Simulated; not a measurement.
# Ca4Ga4Pt4, PBE: a self-consistent calculation at fixed positions

Program: an electronic-structure code (development build), plane waves with its own PAW datasets. The cell is a slab in vacuum. It was generated, and needn't be a real material.

## Input

Lengths are in Å, energies in eV and positions fractional. Keys for the starting density, mixing and convergence are left out.

```yaml
crystal:
  lattice:
    - [7.665879, 0.0, 0.0]
    - [0.013363, -4.464499, 0.0]
    - [0.0, 0.0, 16.659263]
  atoms:
    - { symbol: Ca, position: [0.683261, 0.255437, 0.396084] }
    - { symbol: Ca, position: [0.152028, 0.725147, 0.177103] }
    - { symbol: Ca, position: [0.829382, 0.244408, 0.188845] }
    - { symbol: Ca, position: [0.30673, 0.730119, 0.384309] }
    - { symbol: Ga, position: [0.048055, 0.260254, 0.036612] }
    - { symbol: Ga, position: [0.578345, 0.744329, 0.106589] }
    - { symbol: Ga, position: [0.431905, 0.224603, 0.261698] }
    - { symbol: Ga, position: [0.912672, 0.732638, 0.316977] }
    - { symbol: Pt, position: [0.3759, 0.238432, 0.076596] }
    - { symbol: Pt, position: [0.92193, 0.765078, 0.037877] }
    - { symbol: Pt, position: [0.096809, 0.248334, 0.293228] }
    - { symbol: Pt, position: [0.592621, 0.783167, 0.255901] }
kpoints:
  mp_grid: { grid: [3, 4, 1], shift: [0.0, 0.0, 0.0] }
magnetization:
  spin_polarized: false
scf:
  occupations: { method: fermi_dirac }
  lower_state_search: "off"
hamiltonian:
  pseudopotentials: { kind: paw }
  xc: pbe
basis:
  ecutwfc: 420
```

## Result

- Free energy: -72496.3121 eV per cell, -6041.3593 eV per atom (its zero depends on the PAW datasets)
- Energy extrapolated to zero smearing: -72496.2013 eV per cell
- Valence electrons: 164
- k-points at the start of the run: 7
- Spin: not polarised

Electrons near each atom are the smooth valence density's integral over a sphere (radii in Å: Ca 1.40, Ga 1.40, Pt 1.40). The spheres may overlap, only waves up to 11 Å⁻¹ are summed, and the values aren't ionic charges.

| Atom | Electrons |
|---|---|
| Ca 1 | 8.39 |
| Ca 2 | 8.51 |
| Ca 3 | 8.61 |
| Ca 4 | 8.42 |
| Ga 5 | 12.13 |
| Ga 6 | 11.88 |
| Ga 7 | 12.21 |
| Ga 8 | 12.07 |
| Pt 9 | 16.79 |
| Pt 10 | 16.93 |
| Pt 11 | 17.04 |
| Pt 12 | 17.11 |

Long-wave Fourier components of the smooth valence density, as the integral over the cell of the density times exp(-iG·r), in electrons:

| h k l | d, Å | Re | Im |
|---|---|---|---|
| 0 0 1 | 16.659 | 36.9 | -113 |
| 0 0 2 | 8.330 | -21.9 | -13.6 |
| 1 0 0 | 7.666 | 5.50 | -0.51 |
| 1 0 1 | 6.964 | 8.85 | 1.65 |
| 1 0 -1 | 6.964 | 8.80 | -6.18 |
| 1 0 2 | 5.641 | 10.7 | 4.97 |
| 1 0 -2 | 5.641 | 14.0 | -8.58 |
| 0 0 3 | 5.553 | 36.7 | -11.5 |
| 1 0 3 | 4.497 | 20.7 | -2.68 |
| 1 0 -3 | 4.497 | 27.4 | -3.06 |
| 0 1 0 | 4.465 | 2.93 | -0.31 |
| 0 1 1 | 4.312 | 2.33 | -2.87 |
| 0 1 -1 | 4.312 | 1.43 | 2.26 |
| 0 0 4 | 4.165 | 14.4 | -46.1 |

This state isn't known to be the ground state.
